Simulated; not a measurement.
# Cu2Al2Br8, r2SCAN: a self-consistent calculation at fixed positions

Program: an electronic-structure code (development build), plane waves with its own PAW datasets. The cell is strained, with displaced atoms. It was generated, and needn't be a real material.

## Input

Lengths are in Å, energies in eV and positions fractional. Keys for the starting density, mixing and convergence are left out.

```yaml
crystal:
  lattice:
    - [5.461567, -0.057872, 0.111583]
    - [-0.057872, 5.70361, -0.006238]
    - [0.206434, -0.01154, 10.76748]
  atoms:
    - { symbol: Cu, position: [0.499253, 0.49562, 0.500047] }
    - { symbol: Cu, position: [0.500591, 0.495559, 0.998848] }
    - { symbol: Al, position: [0.493532, 0.993951, 0.250765] }
    - { symbol: Al, position: [0.994485, 0.500717, 0.755323] }
    - { symbol: Br, position: [0.724509, 0.22458, 0.370349] }
    - { symbol: Br, position: [0.230593, 0.257042, 0.620496] }
    - { symbol: Br, position: [0.265078, 0.776812, 0.374058] }
    - { symbol: Br, position: [0.767041, 0.737152, 0.625811] }
    - { symbol: Br, position: [0.733748, 0.759394, 0.125921] }
    - { symbol: Br, position: [0.231984, 0.748906, 0.873381] }
    - { symbol: Br, position: [0.24994, 0.224584, 0.133515] }
    - { symbol: Br, position: [0.769759, 0.268279, 0.871095] }
kpoints:
  mp_grid: { grid: [4, 3, 2], shift: [0.5, 0.5, 0.0] }
magnetization:
  spin_polarized: false
scf:
  occupations: { method: fermi_dirac }
  lower_state_search: "off"
hamiltonian:
  pseudopotentials: { kind: paw }
  xc: r2scan
basis:
  ecutwfc: 500
```

## Result

- Free energy: -36697.4904 eV per cell, -3058.1242 eV per atom (its zero depends on the PAW datasets)
- Energy extrapolated to zero smearing: -36697.4904 eV per cell
- Valence electrons: 100
- k-points at the start of the run: 12
- Spin: not polarised

Electrons near each atom are the smooth valence density's integral over a sphere (radii in Å: Cu 1.40, Al 1.40, Br 1.40). The spheres may overlap, only waves up to 11 Å⁻¹ are summed, and the values aren't ionic charges.

| Atom | Electrons |
|---|---|
| Cu 1 | 18.55 |
| Cu 2 | 18.50 |
| Al 3 | 2.70 |
| Al 4 | 2.51 |
| Br 5 | 6.23 |
| Br 6 | 6.20 |
| Br 7 | 6.26 |
| Br 8 | 6.19 |
| Br 9 | 6.22 |
| Br 10 | 6.19 |
| Br 11 | 6.19 |
| Br 12 | 6.28 |

Long-wave Fourier components of the smooth valence density, as the integral over the cell of the density times exp(-iG·r), in electrons:

| h k l | d, Å | Re | Im |
|---|---|---|---|
| 0 0 1 | 10.761 | -0.34 | -0.26 |
| 0 1 0 | 5.703 | -33.2 | -0.80 |
| 1 0 0 | 5.458 | -34.0 | -0.12 |
| 0 0 2 | 5.380 | 30.1 | 0.35 |
| 0 1 -1 | 5.042 | -0.18 | 6.39 |
| 0 1 1 | 5.036 | -0.70 | -5.65 |
| 1 0 1 | 4.947 | 0.18 | 6.18 |
| 1 0 -1 | 4.792 | 1.00 | -5.10 |
| 1 -1 0 | 3.984 | 30.1 | -1.74 |
| 0 1 -2 | 3.917 | -32.1 | -0.71 |
| 0 1 2 | 3.910 | -32.1 | -0.32 |
| 1 0 2 | 3.910 | -31.8 | -0.95 |
| 1 1 0 | 3.903 | 29.8 | -0.54 |
| 1 -1 1 | 3.773 | -0.05 | -0.23 |

This state isn't known to be the ground state.
